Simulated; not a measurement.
# O12B4Ba12P3Ga, r2SCAN: a self-consistent calculation at fixed positions

Program: an electronic-structure code (development build), plane waves with its own PAW datasets. The cell is a crystal's, with a point defect. It was generated, and needn't be a real material.

## Input

Lengths are in Å, energies in eV and positions fractional. Keys for the starting density, mixing and convergence are left out.

```yaml
crystal:
  lattice:
    - [8.537663, 4.926382, 0.006877]
    - [-2.845343, 4.925439, 0.003823]
    - [0.003748, 0.013001, 13.965334]
  atoms:
    - { symbol: O, position: [0.257508, 0.790274, 0.247912] }
    - { symbol: O, position: [0.759162, 0.279306, 0.24459] }
    - { symbol: O, position: [0.234359, 0.285311, 0.749186] }
    - { symbol: O, position: [0.747, 0.763454, 0.741728] }
    - { symbol: O, position: [0.4798, 0.008405, 0.240506] }
    - { symbol: O, position: [0.97314, 0.505747, 0.250409] }
    - { symbol: O, position: [0.244558, 0.710738, 0.752849] }
    - { symbol: O, position: [0.735753, 0.206937, 0.756554] }
    - { symbol: O, position: [0.256746, 0.201559, 0.257112] }
    - { symbol: O, position: [0.749987, 0.707465, 0.250037] }
    - { symbol: O, position: [0.026974, 0.4953, 0.743301] }
    - { symbol: O, position: [0.517762, 0.997571, 0.746465] }
    - { symbol: B, position: [0.161085, 0.500394, 0.745981] }
    - { symbol: B, position: [0.65808, 0.004801, 0.745312] }
    - { symbol: B, position: [0.32922, 0.999483, 0.256723] }
    - { symbol: B, position: [0.818207, 0.524175, 0.24498] }
    - { symbol: Ba, position: [0.147347, 0.50313, 0.102348] }
    - { symbol: Ba, position: [0.659563, 0.993776, 0.090753] }
    - { symbol: Ba, position: [0.330628, 0.026329, 0.592058] }
    - { symbol: Ba, position: [0.833675, 0.500282, 0.590838] }
    - { symbol: Ba, position: [0.16142, 0.496456, 0.401074] }
    - { symbol: Ba, position: [0.659549, 0.004799, 0.399509] }
    - { symbol: Ba, position: [0.321711, 0.994088, 0.900526] }
    - { symbol: Ba, position: [0.831312, 0.496197, 0.898924] }
    - { symbol: Ba, position: [0.002524, 0.987015, 0.247273] }
    - { symbol: Ba, position: [0.510673, 0.49851, 0.24775] }
    - { symbol: Ba, position: [0.994479, 0.004325, 0.745532] }
    - { symbol: Ba, position: [0.499265, 0.477819, 0.74262] }
    - { symbol: P, position: [0.994589, 0.990464, 0.004468] }
    - { symbol: Ga, position: [0.504314, 0.469127, 0.0083] }
    - { symbol: P, position: [0.984111, 0.993556, 0.497246] }
    - { symbol: P, position: [0.4961, 0.500009, 0.488615] }
kpoints:
  mp_grid: { grid: [2, 3, 2], shift: [0.5, 0.0, 0.5] }
magnetization:
  spin_polarized: false
scf:
  occupations: { method: methfessel_paxton, width: 0.0202 }
  lower_state_search: "off"
hamiltonian:
  pseudopotentials: { kind: paw }
  xc: r2scan
basis:
  ecutwfc: 500
```

## Result

- Free energy: -85132.8560 eV per cell, -2660.4017 eV per atom (its zero depends on the PAW datasets)
- Energy extrapolated to zero smearing: -85132.8566 eV per cell
- Valence electrons: 232
- k-points at the start of the run: 6
- Spin: not polarised

Electrons near each atom are the smooth valence density's integral over a sphere (radii in Å: O 0.95, B 1.15, Ba 1.40, P 1.39, Ga 1.40). The spheres may overlap, only waves up to 11 Å⁻¹ are summed, and the values aren't ionic charges.

| Atom | Electrons |
|---|---|
| O 1 | 5.85 |
| O 2 | 5.75 |
| O 3 | 5.83 |
| O 4 | 5.69 |
| O 5 | 5.76 |
| O 6 | 5.75 |
| O 7 | 5.79 |
| O 8 | 5.85 |
| O 9 | 5.88 |
| O 10 | 6.01 |
| O 11 | 5.91 |
| O 12 | 5.85 |
| B 13 | 5.11 |
| B 14 | 4.49 |
| B 15 | 4.93 |
| B 16 | 5.00 |
| Ba 17 | 7.33 |
| Ba 18 | 7.33 |
| Ba 19 | 7.31 |
| Ba 20 | 7.32 |
| Ba 21 | 7.31 |
| Ba 22 | 7.32 |
| Ba 23 | 7.32 |
| Ba 24 | 7.33 |
| Ba 25 | 7.37 |
| Ba 26 | 7.38 |
| Ba 27 | 7.35 |
| Ba 28 | 7.36 |
| P 29 | 4.28 |
| Ga 30 | 11.86 |
| P 31 | 4.29 |
| P 32 | 4.29 |

Long-wave Fourier components of the smooth valence density, as its integral over the cell times exp(-iG·r), in electrons:

| h k l | d, Å | Re | Im |
|---|---|---|---|
| 0 0 1 | 13.965 | 7.02 | -1.74 |
| 1 0 0 | 9.857 | -7.06 | 1.56 |
| 1 0 1 | 8.058 | -6.68 | 2.04 |
| 1 0 -1 | 8.048 | -8.36 | -0.07 |
| 0 0 2 | 6.983 | -64.1 | -3.18 |
| 1 0 2 | 5.702 | -6.30 | 1.63 |
| 1 0 -2 | 5.694 | -8.76 | 0.33 |
| 0 1 0 | 5.688 | -7.47 | -3.29 |
| 0 1 1 | 5.271 | -4.41 | -0.98 |
| 0 1 -1 | 5.266 | -8.62 | -0.62 |
| 2 0 0 | 4.928 | -2.64 | -3.28 |
| 1 -1 0 | 4.928 | -3.62 | -6.57 |
| 1 1 0 | 4.926 | -5.43 | 1.95 |
| 0 0 3 | 4.655 | 7.60 | -2.66 |

This state isn't known to be the ground state.
